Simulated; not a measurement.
# Zn2Mn4O8, PBE +U: a self-consistent calculation at fixed positions

Program: an electronic-structure code (development build), plane waves with its own PAW datasets. The cell is a known structure type with other elements put in, at an estimated volume. It was generated, and needn't be a real material. It carries a charge of +1 e.

## Input

Lengths are in Å, energies in eV and positions fractional. Keys for the starting density, mixing and convergence are left out.

```yaml
crystal:
  lattice:
    - [0.0, 4.19255702, 4.19255702]
    - [4.19255702, 0.0, 4.19255702]
    - [4.19255702, 4.19255702, 0.0]
  atoms:
    - { symbol: Zn, position: [0.0, 0.0, 0.0] }
    - { symbol: Zn, position: [0.25, 0.25, 0.25] }
    - { symbol: Mn, position: [0.625, 0.625, 0.625], spin: 4.5 }
    - { symbol: Mn, position: [0.125, 0.625, 0.625], spin: 4.5 }
    - { symbol: Mn, position: [0.625, 0.625, 0.125], spin: 4.5 }
    - { symbol: Mn, position: [0.625, 0.125, 0.625], spin: 4.5 }
    - { symbol: O, position: [0.3899, 0.3899, 0.3899] }
    - { symbol: O, position: [0.4197, 0.8601, 0.8601] }
    - { symbol: O, position: [0.3899, 0.3899, 0.8303] }
    - { symbol: O, position: [0.8601, 0.4197, 0.8601] }
    - { symbol: O, position: [0.8303, 0.3899, 0.3899] }
    - { symbol: O, position: [0.8601, 0.8601, 0.8601] }
    - { symbol: O, position: [0.3899, 0.8303, 0.3899] }
    - { symbol: O, position: [0.8601, 0.8601, 0.4197] }
kpoints:
  mp_grid: { grid: [4, 4, 4], shift: [0.0, 0.0, 0.0] }
magnetization:
  spin_polarized: true
scf:
  occupations: { method: fermi_dirac, width: 0.0196 }
hamiltonian:
  pseudopotentials: { kind: paw }
  xc: pbe
  hubbard:
    projectors: all-electron-ortho-atomic
    sites: [{ species: Mn, l: d, u_eff: 5.15 }]
total_charge: 1
basis:
  ecutwfc: 420
```

## Result

- Free energy: -26776.0426 eV per cell, -1912.5745 eV per atom (its zero depends on the PAW datasets)
- Energy extrapolated to zero smearing: -26776.0399 eV per cell
- Valence electrons: 131
- k-points at the start of the run: 36 (the crystal's symmetry wasn't imposed)
- Spin: collinear
- Total spin moment of the cell: about 15.0 μB

Electrons near each atom are the smooth valence density's integral over a sphere (radii in Å: Zn 1.40, Mn 1.40, O 0.95). The spheres may overlap, only waves up to 11 Å⁻¹ are summed, and the values aren't ionic charges. The spin moments are the program's own, from other spheres that don't overlap.

| Atom | Electrons | Spin moment, μB |
|---|---|---|
| Zn 1 | 11.38 | 0.00 |
| Zn 2 | 11.38 | 0.00 |
| Mn 3 | 15.07 | 3.46 |
| Mn 4 | 15.07 | 3.46 |
| Mn 5 | 15.07 | 3.46 |
| Mn 6 | 15.07 | 3.46 |
| O 7 | 5.72 | -0.13 |
| O 8 | 5.72 | -0.13 |
| O 9 | 5.72 | -0.13 |
| O 10 | 5.72 | -0.13 |
| O 11 | 5.72 | -0.13 |
| O 12 | 5.72 | -0.13 |
| O 13 | 5.72 | -0.13 |
| O 14 | 5.72 | -0.13 |

Long-wave Fourier components of the smooth valence density, as the integral over the cell of the density times exp(-iG·r), in electrons:

| h k l | d, Å | Re | Im |
|---|---|---|---|
| 0 0 1 | 4.841 | -11.9 | 11.9 |
| 0 1 0 | 4.841 | -11.9 | 11.9 |
| 1 0 0 | 4.841 | -11.9 | 11.9 |
| 1 1 1 | 4.841 | -11.9 | -11.9 |
| 0 1 -1 | 2.965 | 17.9 | 0.00 |
| 1 0 -1 | 2.965 | 17.9 | 0.00 |
| 1 1 2 | 2.965 | 17.9 | 0.00 |
| 1 2 1 | 2.965 | 17.9 | 0.00 |
| 1 -1 0 | 2.965 | 17.9 | 0.00 |
| 2 1 1 | 2.965 | 17.9 | 0.00 |
| 0 1 2 | 2.528 | 19.5 | 19.5 |
| 0 2 1 | 2.528 | 19.5 | 19.5 |
| 1 0 2 | 2.528 | 19.5 | 19.5 |
| 1 1 -1 | 2.528 | 19.4 | -19.4 |

This state isn't known to be the ground state.
